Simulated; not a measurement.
# Nd2P2, PBE: a self-consistent calculation at fixed positions

Program: an electronic-structure code (development build), plane waves with its own PAW datasets. The cell is a known structure type with other elements put in, then strained and with its atoms displaced. It was generated, and needn't be a real material.

## Input

Lengths are in Å, energies in eV and positions fractional. Keys for the starting density, mixing and convergence are left out.

```yaml
crystal:
  lattice:
    - [-0.017807, 3.794796, 0.021629]
    - [3.71159, -0.017807, 0.029207]
    - [1.796941, 1.851504, -6.326601]
  atoms:
    - { symbol: Nd, position: [0.034889, 0.932697, 0.003397] }
    - { symbol: Nd, position: [0.671319, 0.2943, 0.532339] }
    - { symbol: P, position: [0.520963, 0.466933, 0.99219] }
    - { symbol: P, position: [0.276696, 0.760418, 0.480719] }
kpoints:
  mp_grid: { grid: [5, 5, 3], shift: [0.5, 0.0, 0.5] }
magnetization:
  spin_polarized: false
scf:
  occupations: { method: fermi_dirac }
  lower_state_search: "off"
hamiltonian:
  pseudopotentials: { kind: paw }
  xc: pbe
basis:
  ecutwfc: 420
```

## Result

- Free energy: -16173.0657 eV per cell, -4043.2664 eV per atom (its zero depends on the PAW datasets)
- Energy extrapolated to zero smearing: -16172.5473 eV per cell
- Valence electrons: 38
- k-points at the start of the run: 38
- Spin: not polarised

Electrons near each atom are the smooth valence density's integral over a sphere (radii in Å: Nd 1.40, P 1.39). The spheres may overlap, only waves up to 11 Å⁻¹ are summed, and the values aren't ionic charges.

| Atom | Electrons |
|---|---|
| Nd 1 | 11.76 |
| Nd 2 | 11.85 |
| P 3 | 4.74 |
| P 4 | 4.84 |

Long-wave Fourier components of the smooth valence density, as the integral over the cell of the density times exp(-iG·r), in electrons:

| h k l | d, Å | Re | Im |
|---|---|---|---|
| 0 0 1 | 6.351 | 0.27 | 1.80 |
| 1 0 0 | 3.647 | 0.96 | 3.11 |
| 1 0 1 | 3.624 | 7.73 | -6.84 |
| 0 1 0 | 3.578 | 2.67 | -2.36 |
| 0 1 1 | 3.547 | 8.66 | 6.93 |
| 0 0 2 | 3.176 | 17.9 | -2.36 |
| 1 0 -1 | 2.842 | 8.81 | -4.01 |
| 0 1 -1 | 2.813 | 4.06 | 6.79 |
| 1 0 2 | 2.810 | 3.74 | 2.88 |
| 0 1 2 | 2.769 | -0.03 | -1.29 |
| 1 -1 0 | 2.666 | 0.43 | -7.30 |
| 1 1 1 | 2.640 | -0.14 | 1.22 |
| 1 -1 1 | 2.461 | 9.78 | -0.76 |
| 1 -1 -1 | 2.455 | 8.41 | 0.62 |

This state isn't known to be the ground state. Spin polarisation was switched off, and a magnetic state may lie much lower.
